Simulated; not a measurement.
# Pb4Mg4Ba2, PBE: a self-consistent calculation at fixed positions

Program: an electronic-structure code (development build), plane waves with its own PAW datasets. The cell is strained, with displaced atoms. It was generated, and needn't be a real material.

## Input

Lengths are in Å, energies in eV and positions fractional. Keys for the starting density, mixing and convergence are left out.

```yaml
crystal:
  lattice:
    - [5.115933, -0.039245, 0.046195]
    - [-0.039245, 5.088601, 0.003741]
    - [0.111884, 0.009061, 12.436565]
  atoms:
    - { symbol: Pb, position: [0.03315, 0.55075, 0.843406] }
    - { symbol: Pb, position: [0.466846, 0.929833, 0.146341] }
    - { symbol: Mg, position: [0.965907, 0.030159, 0.992625] }
    - { symbol: Mg, position: [0.483051, 0.479717, 0.015852] }
    - { symbol: Mg, position: [0.049785, 0.522581, 0.638854] }
    - { symbol: Mg, position: [0.433741, 0.999551, 0.384456] }
    - { symbol: Ba, position: [0.047919, 0.495034, 0.22184] }
    - { symbol: Ba, position: [0.54156, 0.02636, 0.734136] }
    - { symbol: Pb, position: [0.999182, 0.010267, 0.482955] }
    - { symbol: Pb, position: [0.503407, 0.493033, 0.49324] }
kpoints:
  mp_grid: { grid: [4, 4, 2], shift: [0.5, 0.5, 0.5] }
magnetization:
  spin_polarized: false
scf:
  occupations: { method: cold, width: 0.0315 }
  lower_state_search: "off"
hamiltonian:
  pseudopotentials: { kind: paw }
  xc: pbe
basis:
  ecutwfc: 420
```

## Result

- Free energy: -67222.0951 eV per cell, -6722.2095 eV per atom (its zero depends on the PAW datasets)
- Energy extrapolated to zero smearing: -67222.0947 eV per cell
- Valence electrons: 116
- k-points at the start of the run: 16
- Spin: not polarised

Electrons near each atom are the smooth valence density's integral over a sphere (radii in Å: Pb 1.40, Mg 1.40, Ba 1.40). The spheres may overlap, only waves up to 11 Å⁻¹ are summed, and the values aren't ionic charges.

| Atom | Electrons |
|---|---|
| Pb 1 | 12.15 |
| Pb 2 | 12.17 |
| Mg 3 | 8.75 |
| Mg 4 | 8.81 |
| Mg 5 | 8.98 |
| Mg 6 | 9.05 |
| Ba 7 | 7.37 |
| Ba 8 | 7.34 |
| Pb 9 | 12.11 |
| Pb 10 | 12.08 |

Long-wave Fourier components of the smooth valence density, as its integral over the cell times exp(-iG·r), in electrons:

| h k l | d, Å | Re | Im |
|---|---|---|---|
| 0 0 1 | 12.435 | -4.60 | -0.92 |
| 0 0 2 | 6.218 | 18.6 | -1.88 |
| 1 0 0 | 5.115 | 0.11 | -9.77 |
| 0 1 0 | 5.088 | -0.60 | 4.28 |
| 1 0 1 | 4.761 | -2.12 | 18.9 |
| 0 1 1 | 4.712 | -1.72 | -13.2 |
| 0 1 -1 | 4.706 | -2.99 | 18.0 |
| 1 0 -1 | 4.701 | 5.31 | -15.4 |
| 0 0 3 | 4.145 | -12.0 | -10.5 |
| 1 0 2 | 3.985 | -3.16 | 8.55 |
| 0 1 2 | 3.941 | 5.35 | -1.88 |
| 0 1 -2 | 3.934 | 1.10 | -7.94 |
| 1 0 -2 | 3.916 | -3.32 | -3.33 |
| 1 -1 0 | 3.635 | -8.46 | 4.11 |

This state isn't known to be the ground state.
